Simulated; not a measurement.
# Cl8Pa2, PBE: a self-consistent calculation at fixed positions

Program: an electronic-structure code (development build), plane waves with its own PAW datasets. The cell is a known structure type with other elements put in, at an estimated volume. It was generated, and needn't be a real material.

## Input

Lengths are in Å, energies in eV and positions fractional. Keys for the starting density, mixing and convergence are left out.

```yaml
crystal:
  lattice:
    - [-4.209537, 4.209537, 3.79593]
    - [4.209537, -4.209537, 3.79593]
    - [4.209537, 4.209537, -3.79593]
  atoms:
    - { symbol: Cl, position: [0.361, 0.804, 0.557] }
    - { symbol: Cl, position: [0.804, 0.747, 0.443] }
    - { symbol: Cl, position: [0.747, 0.804, 0.943] }
    - { symbol: Cl, position: [0.804, 0.361, 0.057] }
    - { symbol: Cl, position: [0.639, 0.196, 0.443] }
    - { symbol: Cl, position: [0.196, 0.639, 0.943] }
    - { symbol: Cl, position: [0.253, 0.196, 0.057] }
    - { symbol: Cl, position: [0.196, 0.253, 0.557] }
    - { symbol: Pa, position: [0.125, 0.875, 0.25] }
    - { symbol: Pa, position: [0.875, 0.125, 0.75] }
kpoints:
  mp_grid: { grid: [3, 3, 3], shift: [0.0, 0.0, 0.0] }
magnetization:
  spin_polarized: false
scf:
  occupations: { method: fermi_dirac, width: 0.0184 }
  lower_state_search: "off"
hamiltonian:
  pseudopotentials: { kind: paw }
  xc: pbe
basis:
  ecutwfc: 420
```

## Result

- Free energy: -35949.8169 eV per cell, -3594.9817 eV per atom (its zero depends on the PAW datasets)
- Energy extrapolated to zero smearing: -35949.7927 eV per cell
- Valence electrons: 82
- k-points at the start of the run: 6
- Spin: not polarised

Electrons near each atom are the smooth valence density's integral over a sphere (radii in Å: Cl 1.28, Pa 1.40). The spheres may overlap, only waves up to 11 Å⁻¹ are summed, and the values aren't ionic charges.

| Atom | Electrons |
|---|---|
| Cl 1 | 6.26 |
| Cl 2 | 6.26 |
| Cl 3 | 6.26 |
| Cl 4 | 6.26 |
| Cl 5 | 6.26 |
| Cl 6 | 6.26 |
| Cl 7 | 6.26 |
| Cl 8 | 6.26 |
| Pa 9 | 9.65 |
| Pa 10 | 9.65 |

Long-wave Fourier components of the smooth valence density, as its integral over the cell times exp(-iG·r), in electrons:

| h k l | d, Å | Re | Im |
|---|---|---|---|
| 0 1 0 | 5.638 | 13.1 | 0.00 |
| 0 1 -1 | 5.638 | -13.1 | 0.00 |
| 1 0 0 | 5.638 | 13.1 | 0.00 |
| 1 0 -1 | 5.638 | 13.1 | 0.00 |
| 1 -1 1 | 4.210 | -19.3 | 0.00 |
| 1 -1 -1 | 4.210 | 19.3 | 0.00 |
| 2 -1 0 | 3.373 | 1.47 | 0.00 |
| 2 -1 -1 | 3.373 | -1.47 | 0.00 |
| 0 1 1 | 3.373 | -1.47 | 0.00 |
| 0 1 -2 | 3.373 | 1.47 | 0.00 |
| 1 0 1 | 3.373 | 1.47 | 0.00 |
| 1 0 -2 | 3.373 | 1.47 | 0.00 |
| 1 -2 0 | 3.373 | 1.47 | 0.00 |
| 1 -2 1 | 3.373 | 1.47 | 0.00 |

This state isn't known to be the ground state.
